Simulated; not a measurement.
# CuAlS2, r2SCAN: a self-consistent calculation at fixed positions

Program: an electronic-structure code (development build), plane waves with its own PAW datasets. The cell is a known structure type with other elements put in, at an estimated volume. It was generated, and needn't be a real material.

## Input

Lengths are in Å, energies in eV and positions fractional. Keys for the starting density, mixing and convergence are left out.

```yaml
crystal:
  lattice:
    - [3.34414, 0.0, 0.0]
    - [-1.67207, 2.896111, 0.0]
    - [0.0, 0.0, 6.535405]
  atoms:
    - { symbol: Cu, position: [0.3333, 0.6667, 0.545] }
    - { symbol: Al, position: [0.0, 0.0, 0.0] }
    - { symbol: S, position: [0.3333, 0.6667, 0.186] }
    - { symbol: S, position: [0.6667, 0.3333, 0.814] }
kpoints:
  mp_grid: { grid: [6, 6, 3], shift: [0.0, 0.0, 0.5] }
magnetization:
  spin_polarized: false
scf:
  occupations: { method: fermi_dirac, width: 0.0786 }
  lower_state_search: "off"
hamiltonian:
  pseudopotentials: { kind: paw }
  xc: r2scan
basis:
  ecutwfc: 500
```

## Result

- Free energy: -8985.8062 eV per cell, -2246.4516 eV per atom (its zero depends on the PAW datasets)
- Energy extrapolated to zero smearing: -8985.8062 eV per cell
- Valence electrons: 34
- k-points at the start of the run: 34
- Spin: not polarised

Electrons near each atom are the smooth valence density's integral over a sphere (radii in Å: Cu 1.40, Al 1.40, S 1.32). The spheres may overlap, only waves up to 11 Å⁻¹ are summed, and the values aren't ionic charges.

| Atom | Electrons |
|---|---|
| Cu 1 | 18.23 |
| Al 2 | 2.93 |
| S 3 | 5.67 |
| S 4 | 5.70 |

Long-wave Fourier components of the smooth valence density, as the integral over the cell of the density times exp(-iG·r), in electrons:

| h k l | d, Å | Re | Im |
|---|---|---|---|
| 0 0 1 | 6.535 | -11.0 | 4.91 |
| 0 0 2 | 3.268 | 9.23 | -8.10 |
| 0 1 0 | 2.896 | -9.27 | 12.4 |
| 1 0 0 | 2.896 | -9.27 | -12.4 |
| 1 -1 0 | 2.896 | -9.28 | 12.4 |
| 0 1 1 | 2.648 | 6.04 | -13.3 |
| 0 1 -1 | 2.648 | 5.97 | -9.50 |
| 1 0 1 | 2.648 | 5.97 | 9.50 |
| 1 0 -1 | 2.648 | 6.04 | 13.3 |
| 1 -1 1 | 2.648 | 6.04 | -13.3 |
| 1 -1 -1 | 2.648 | 5.98 | -9.50 |
| 0 0 3 | 2.179 | -10.4 | 9.10 |
| 0 1 2 | 2.167 | 2.74 | 12.2 |
| 0 1 -2 | 2.167 | -11.6 | 5.68 |

This state isn't known to be the ground state.
